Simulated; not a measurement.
# LiOs3, RPBE: a self-consistent calculation at fixed positions

Program: an electronic-structure code (development build), plane waves with its own PAW datasets. The cell is a known structure type with other elements put in, then strained and with its atoms displaced. It was generated, and needn't be a real material.

## Input

Lengths are in Å, energies in eV and positions fractional. Keys for the starting density, mixing and convergence are left out.

```yaml
crystal:
  lattice:
    - [-0.149614, 0.033002, 4.71823]
    - [2.676495, -0.016552, -0.085617]
    - [1.38613, 4.3698, -2.371204]
  atoms:
    - { symbol: Li, position: [0.969661, 0.010614, 0.989645] }
    - { symbol: Os, position: [0.490834, 0.524511, 0.990504], spin: 2, spin_axis: [0.17247, -0.78428, -0.59596] }
    - { symbol: Os, position: [0.061264, 0.271376, 0.511047], spin: 2, spin_axis: [0.03316, -0.9466, 0.3207] }
    - { symbol: Os, position: [0.554556, 0.758583, 0.484717], spin: 2, spin_axis: [0.67912, -0.70504, -0.20426] }
kpoints:
  mp_grid: { grid: [4, 7, 4], shift: [0.0, 0.5, 0.0] }
magnetization:
  noncollinear: true
  spin_orbit: false
scf:
  occupations: { method: fermi_dirac }
hamiltonian:
  pseudopotentials: { kind: paw }
  xc: rpbe
basis:
  ecutwfc: 420
```

## Result

- Free energy: -34397.3173 eV per cell, -8599.3293 eV per atom (its zero depends on the PAW datasets)
- Energy extrapolated to zero smearing: -34397.2493 eV per cell
- Valence electrons: 51
- k-points at the start of the run: 112
- Spin: spinor wavefunctions, with every site's spin moment under 0.01 μB

Electrons near each atom are the smooth valence density's integral over a sphere (radii in Å: Li 1.40, Os 1.40). The spheres may overlap, only waves up to 11 Å⁻¹ are summed, and the values aren't ionic charges.

| Atom | Electrons |
|---|---|
| Li 1 | 3.43 |
| Os 2 | 15.02 |
| Os 3 | 15.05 |
| Os 4 | 15.06 |

Long-wave Fourier components of the smooth valence density, as its integral over the cell times exp(-iG·r), in electrons:

| h k l | d, Å | Re | Im |
|---|---|---|---|
| 0 0 1 | 4.394 | -9.66 | 0.56 |
| 1 0 0 | 4.175 | -9.64 | -0.69 |
| 1 0 -1 | 4.129 | -9.93 | -1.02 |
| 0 1 0 | 2.565 | -6.29 | 1.10 |
| 0 1 1 | 2.549 | -3.83 | 0.55 |
| 1 0 1 | 2.503 | -5.09 | 1.05 |
| 1 0 -2 | 2.473 | -4.69 | 2.53 |
| 1 -1 -1 | 2.390 | 4.61 | -11.7 |
| 2 0 -1 | 2.355 | -1.67 | 9.93 |
| 1 1 0 | 2.264 | 2.30 | -11.6 |
| 0 0 2 | 2.197 | 19.2 | 1.23 |
| 1 -1 0 | 2.115 | 9.99 | 12.3 |
| 2 0 0 | 2.088 | 15.0 | -6.07 |
| 1 -1 -2 | 2.085 | 10.1 | 10.9 |

This state isn't known to be the ground state.
